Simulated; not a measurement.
# Ho2SO2, PBEsol with spin-orbit coupling: a self-consistent calculation at fixed positions

Program: an electronic-structure code (development build), plane waves with its own PAW datasets. The cell is a known structure type with other elements put in, at an estimated volume. It was generated, and needn't be a real material.

## Input

Lengths are in Å, energies in eV and positions fractional. Keys for the starting density, mixing and convergence are left out.

```yaml
crystal:
  lattice:
    - [1.97701, 3.424279, 0.0]
    - [-1.97701, 3.424279, 0.0]
    - [0.0, 0.0, 6.835711]
  atoms:
    - { symbol: Ho, position: [0.3333, 0.3334, 0.29], spin: 4, spin_axis: [0.0, 0.0, 1.0] }
    - { symbol: Ho, position: [0.6667, 0.6666, 0.71], spin: 4, spin_axis: [0.0, 0.0, 1.0] }
    - { symbol: S, position: [0.0, 0.0, 0.0] }
    - { symbol: O, position: [0.3333, 0.3334, 0.64] }
    - { symbol: O, position: [0.6667, 0.6666, 0.36] }
kpoints:
  mp_grid: { grid: [5, 5, 3], shift: [0.0, 0.0, 0.5] }
magnetization:
  noncollinear: true
  spin_orbit: true
scf:
  occupations: { method: fermi_dirac }
hamiltonian:
  pseudopotentials: { kind: paw_fr }
  xc: pbesol
basis:
  ecutwfc: 420
```

## Result

- Free energy: -24457.6375 eV per cell, -4891.5275 eV per atom (its zero depends on the PAW datasets)
- Energy extrapolated to zero smearing: -24457.5765 eV per cell
- Valence electrons: 60
- k-points at the start of the run: 24
- Spin: spinor wavefunctions
- Total spin moment of the cell: about (4.0, -2.3, 5.9) μB

Electrons near each atom are the smooth valence density's integral over a sphere (radii in Å: Ho 1.40, S 1.32, O 0.95). The spheres may overlap, only waves up to 11 Å⁻¹ are summed, and the values aren't ionic charges. The spin moments are the program's own, under a smooth weight round each atom that overlaps its neighbours', so an atom can show some of a neighbour's spin and they needn't add up to the total.

| Atom | Electrons | Spin moment (x, y, z), μB |
|---|---|---|
| Ho 1 | 18.76 | 1.89, -1.09, 2.78 |
| Ho 2 | 18.76 | 1.89, -1.09, 2.78 |
| S 3 | 5.27 | 0.04, -0.02, 0.06 |
| O 4 | 5.63 | 0.06, -0.04, 0.10 |
| O 5 | 5.63 | 0.06, -0.04, 0.10 |

Long-wave Fourier components of the smooth valence density, as its integral over the cell times exp(-iG·r), in electrons:

| h k l | d, Å | Re | Im |
|---|---|---|---|
| 0 0 1 | 6.836 | -11.4 | 0.00 |
| 0 1 0 | 3.424 | -16.3 | 0.00 |
| 1 0 0 | 3.424 | -16.3 | 0.00 |
| 1 1 0 | 3.424 | -16.3 | 0.00 |
| 0 0 2 | 3.418 | -24.1 | 0.00 |
| 0 1 1 | 3.062 | -7.56 | 0.00 |
| 0 1 -1 | 3.062 | 25.8 | 0.00 |
| 1 0 1 | 3.062 | -7.57 | 0.00 |
| 1 0 -1 | 3.062 | 25.8 | 0.00 |
| 1 1 1 | 3.062 | 25.8 | 0.00 |
| 1 1 -1 | 3.062 | -7.57 | 0.00 |
| 0 1 2 | 2.419 | 15.3 | 0.00 |
| 0 1 -2 | 2.419 | 9.17 | 0.00 |
| 1 0 2 | 2.419 | 15.3 | 0.00 |

A later search on this cell and these settings reached a state 1.8 meV per atom lower, so the state above isn't the ground state. An open f shell has many self-consistent states, and a run often ends in a higher one.
